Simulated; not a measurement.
# SbRhMn, PBE: a self-consistent calculation at fixed positions

Program: an electronic-structure code (development build), plane waves with its own PAW datasets. The cell is strained, with displaced atoms. It was generated, and needn't be a real material.

## Input

Lengths are in Å, energies in eV and positions fractional. Keys for the starting density, mixing and convergence are left out.

```yaml
crystal:
  lattice:
    - [0.064829, 3.017593, 3.122288]
    - [3.031522, 0.069878, 3.117239]
    - [3.045646, 3.026667, 0.055754]
  atoms:
    - { symbol: Sb, position: [0.997354, 0.046044, 0.99811] }
    - { symbol: Rh, position: [0.191109, 0.298074, 0.210919] }
    - { symbol: Mn, position: [0.504958, 0.485503, 0.447878] }
kpoints:
  mp_grid: { grid: [5, 5, 5], shift: [0.5, 0.0, 0.0] }
magnetization:
  spin_polarized: false
scf:
  occupations: { method: fermi_dirac }
  lower_state_search: "off"
hamiltonian:
  pseudopotentials: { kind: paw }
  xc: pbe
basis:
  ecutwfc: 420
```

## Result

- Free energy: -16784.9959 eV per cell, -5594.9986 eV per atom (its zero depends on the PAW datasets)
- Energy extrapolated to zero smearing: -16784.8731 eV per cell
- Valence electrons: 47
- k-points at the start of the run: 63
- Spin: not polarised

Electrons near each atom are the smooth valence density's integral over a sphere (radii in Å: Sb 1.40, Rh 1.40, Mn 1.40). The spheres may overlap, only waves up to 11 Å⁻¹ are summed, and the values aren't ionic charges.

| Atom | Electrons |
|---|---|
| Sb 1 | 13.36 |
| Rh 2 | 16.61 |
| Mn 3 | 14.46 |

Long-wave Fourier components of the smooth valence density, as its integral over the cell times exp(-iG·r), in electrons:

| h k l | d, Å | Re | Im |
|---|---|---|---|
| 1 1 1 | 3.569 | -4.63 | 4.62 |
| 0 0 1 | 3.484 | 2.15 | -15.1 |
| 1 0 0 | 3.468 | 2.96 | -10.6 |
| 0 1 0 | 3.460 | -5.30 | -15.2 |
| 1 1 0 | 3.091 | 8.33 | -2.56 |
| 0 1 1 | 3.005 | 7.28 | 2.45 |
| 1 0 1 | 2.986 | 10.0 | -2.91 |
| 1 2 1 | 2.172 | 20.1 | 0.49 |
| 2 1 1 | 2.169 | 19.6 | 6.03 |
| 1 1 2 | 2.146 | 18.4 | 7.62 |
| 1 0 -1 | 2.137 | 21.1 | -1.88 |
| 0 1 -1 | 2.127 | 20.0 | -7.52 |
| 1 -1 0 | 2.091 | 19.2 | 5.30 |
| 2 2 1 | 1.877 | 0.55 | -11.3 |

This state isn't known to be the ground state.
